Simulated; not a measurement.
# AuCd, r2SCAN +U: a self-consistent calculation at fixed positions

Program: an electronic-structure code (development build), plane waves with its own PAW datasets. The cell is a known structure type with other elements put in, then strained and with its atoms displaced. It was generated, and needn't be a real material.

## Input

Lengths are in Å, energies in eV and positions fractional. Keys for the starting density, mixing and convergence are left out.

```yaml
crystal:
  lattice:
    - [3.226553, -0.031668, -0.007937]
    - [-0.031668, 3.268366, -0.01667]
    - [-0.007937, -0.01667, 3.237089]
  atoms:
    - { symbol: Au, position: [0.000702, 0.98362, 0.016563] }
    - { symbol: Cd, position: [0.475478, 0.496415, 0.51981] }
kpoints:
  mp_grid: { grid: [6, 6, 6], shift: [0.5, 0.5, 0.0] }
magnetization:
  spin_polarized: false
scf:
  occupations: { method: cold, width: 0.0463 }
  lower_state_search: "off"
hamiltonian:
  pseudopotentials: { kind: paw }
  xc: r2scan
  hubbard:
    projectors: all-electron-ortho-atomic
    sites: [{ species: Cd, l: d, u_eff: 7.82 }]
basis:
  ecutwfc: 500
```

## Result

- Free energy: -21431.8582 eV per cell, -10715.9291 eV per atom (its zero depends on the PAW datasets)
- Energy extrapolated to zero smearing: -21431.8582 eV per cell
- Valence electrons: 39
- k-points at the start of the run: 108
- Spin: not polarised

Electrons near each atom are the smooth valence density's integral over a sphere (radii in Å: Au 1.40, Cd 1.40). The spheres may overlap, only waves up to 11 Å⁻¹ are summed, and the values aren't ionic charges.

| Atom | Electrons |
|---|---|
| Au 1 | 17.99 |
| Cd 2 | 18.94 |

Eigenvalues of the Hubbard occupation matrices (for one spin):

- Cd 2 4d: 1.00 1.00 1.00 1.00 1.00

Long-wave Fourier components of the smooth valence density, as its integral over the cell times exp(-iG·r), in electrons:

| h k l | d, Å | Re | Im |
|---|---|---|---|
| 0 1 0 | 3.268 | -1.67 | 0.98 |
| 0 0 1 | 3.237 | -1.58 | 0.46 |
| 1 0 0 | 3.226 | -1.46 | -2.23 |
| 1 -1 0 | 2.318 | 19.6 | 0.48 |
| 0 1 -1 | 2.312 | 19.3 | 3.40 |
| 1 0 -1 | 2.291 | 19.0 | 3.82 |
| 0 1 1 | 2.288 | 19.4 | -1.10 |
| 1 0 1 | 2.279 | 19.3 | -0.62 |
| 1 1 0 | 2.274 | 19.1 | 2.72 |
| 1 -1 1 | 1.888 | -2.39 | -1.40 |
| 1 -1 -1 | 1.882 | -1.97 | -2.19 |
| 1 1 -1 | 1.870 | -1.99 | -1.26 |
| 1 1 1 | 1.851 | -2.24 | -0.47 |
| 0 2 0 | 1.634 | 11.5 | 1.28 |

This state isn't known to be the ground state.
